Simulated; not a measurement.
# IrMn3N, PBE with spin-orbit coupling: a self-consistent calculation at fixed positions

Program: an electronic-structure code (development build), plane waves with its own PAW datasets. The cell is strained, with displaced atoms. It was generated, and needn't be a real material.

## Input

Lengths are in Å, energies in eV and positions fractional. Keys for the starting density, mixing and convergence are left out.

```yaml
crystal:
  lattice:
    - [3.89891, 0.135836, -0.113539]
    - [0.135836, 3.760455, 0.05739]
    - [-0.113539, 0.05739, 3.91882]
  atoms:
    - { symbol: Ir, position: [0.056254, 0.01816, 0.973332] }
    - { symbol: Mn, position: [0.035218, 0.513886, 0.510087] }
    - { symbol: Mn, position: [0.520281, 0.00031, 0.498562] }
    - { symbol: Mn, position: [0.458618, 0.497552, 0.981391] }
    - { symbol: "N", position: [0.439831, 0.472676, 0.428754] }
kpoints:
  mp_grid: { grid: [5, 5, 5], shift: [0.0, 0.5, 0.0] }
magnetization:
  noncollinear: true
  spin_orbit: true
scf:
  occupations: { method: gaussian, width: 0.2569 }
hamiltonian:
  pseudopotentials: { kind: paw_fr }
  xc: pbe
basis:
  ecutwfc: 420
```

## Result

- Free energy: -24047.4554 eV per cell, -4809.4911 eV per atom (its zero depends on the PAW datasets)
- Energy extrapolated to zero smearing: -24047.3421 eV per cell
- Valence electrons: 67
- k-points at the start of the run: 63
- Spin: spinor wavefunctions, with every site's spin moment under 0.01 μB

Electrons near each atom are the smooth valence density's integral over a sphere (radii in Å: Ir 1.40, Mn 1.40, N 1.02). The spheres may overlap, only waves up to 11 Å⁻¹ are summed, and the values aren't ionic charges.

| Atom | Electrons |
|---|---|
| Ir 1 | 16.02 |
| Mn 2 | 15.68 |
| Mn 3 | 15.30 |
| Mn 4 | 15.48 |
| N 5 | 5.49 |

Long-wave Fourier components of the smooth valence density, as its integral over the cell times exp(-iG·r), in electrons:

| h k l | d, Å | Re | Im |
|---|---|---|---|
| 0 0 1 | 3.912 | -3.39 | 2.42 |
| 1 0 0 | 3.886 | -3.82 | -9.88 |
| 0 1 0 | 3.752 | -3.53 | -1.20 |
| 1 0 -1 | 2.843 | 1.33 | -6.14 |
| 1 1 0 | 2.802 | 1.09 | 4.59 |
| 0 1 1 | 2.754 | 1.64 | -0.53 |
| 1 0 1 | 2.678 | 1.98 | -1.33 |
| 0 1 -1 | 2.664 | 1.64 | -2.38 |
| 1 -1 0 | 2.607 | 1.49 | 3.38 |
| 1 1 -1 | 2.298 | 28.2 | -6.40 |
| 1 1 1 | 2.259 | 29.1 | -5.08 |
| 1 -1 -1 | 2.235 | 28.6 | -2.73 |
| 1 -1 1 | 2.109 | 27.2 | -1.56 |
| 0 0 2 | 1.956 | 27.9 | 4.27 |

A later search on this cell and these settings reached a state 92 meV per atom lower, so the state above isn't the ground state.
